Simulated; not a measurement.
# Ir3LuSi, r2SCAN: a self-consistent calculation at fixed positions

Program: an electronic-structure code (development build), plane waves with its own PAW datasets. The cell is a known structure type with other elements put in, at an estimated volume. It was generated, and needn't be a real material.

## Input

Lengths are in Å, energies in eV and positions fractional. Keys for the starting density, mixing and convergence are left out.

```yaml
crystal:
  lattice:
    - [4.360271, 0.0, 0.0]
    - [0.0, 4.360271, 0.0]
    - [0.0, 0.0, 4.360271]
  atoms:
    - { symbol: Ir, position: [0.0, 0.5, 0.5] }
    - { symbol: Ir, position: [0.5, 0.0, 0.5] }
    - { symbol: Ir, position: [0.5, 0.5, 0.0] }
    - { symbol: Lu, position: [0.0, 0.0, 0.0] }
    - { symbol: Si, position: [0.5, 0.5, 0.5] }
kpoints:
  mp_grid: { grid: [4, 4, 4], shift: [0.5, 0.5, 0.5] }
magnetization:
  spin_polarized: false
scf:
  occupations: { method: fermi_dirac }
  lower_state_search: "off"
hamiltonian:
  pseudopotentials: { kind: paw }
  xc: r2scan
basis:
  ecutwfc: 500
```

## Result

- Free energy: -51230.3487 eV per cell, -10246.0697 eV per atom (its zero depends on the PAW datasets)
- Energy extrapolated to zero smearing: -51230.3364 eV per cell
- Valence electrons: 80
- k-points at the start of the run: 4
- Spin: not polarised

Electrons near each atom are the smooth valence density's integral over a sphere (radii in Å: Ir 1.40, Lu 1.40, Si 1.40). The spheres may overlap, only waves up to 11 Å⁻¹ are summed, and the values aren't ionic charges.

| Atom | Electrons |
|---|---|
| Ir 1 | 16.27 |
| Ir 2 | 16.27 |
| Ir 3 | 16.27 |
| Lu 4 | 22.79 |
| Si 5 | 5.90 |

Long-wave Fourier components of the smooth valence density, as its integral over the cell times exp(-iG·r), in electrons:

| h k l | d, Å | Re | Im |
|---|---|---|---|
| 0 0 1 | 4.360 | 5.10 | 0.00 |
| 0 1 0 | 4.360 | 5.10 | 0.00 |
| 1 0 0 | 4.360 | 5.10 | 0.00 |
| 0 1 1 | 3.083 | 8.28 | 0.00 |
| 0 1 -1 | 3.083 | 8.28 | 0.00 |
| 1 0 1 | 3.083 | 8.28 | 0.00 |
| 1 0 -1 | 3.083 | 8.28 | 0.00 |
| 1 1 0 | 3.083 | 8.28 | 0.00 |
| 1 -1 0 | 3.083 | 8.28 | 0.00 |
| 1 1 1 | 2.517 | 39.2 | 0.00 |
| 1 1 -1 | 2.517 | 39.2 | 0.00 |
| 1 -1 1 | 2.517 | 39.2 | 0.00 |
| 1 -1 -1 | 2.517 | 39.2 | 0.00 |
| 0 0 2 | 2.180 | 33.7 | 0.00 |

This state isn't known to be the ground state.
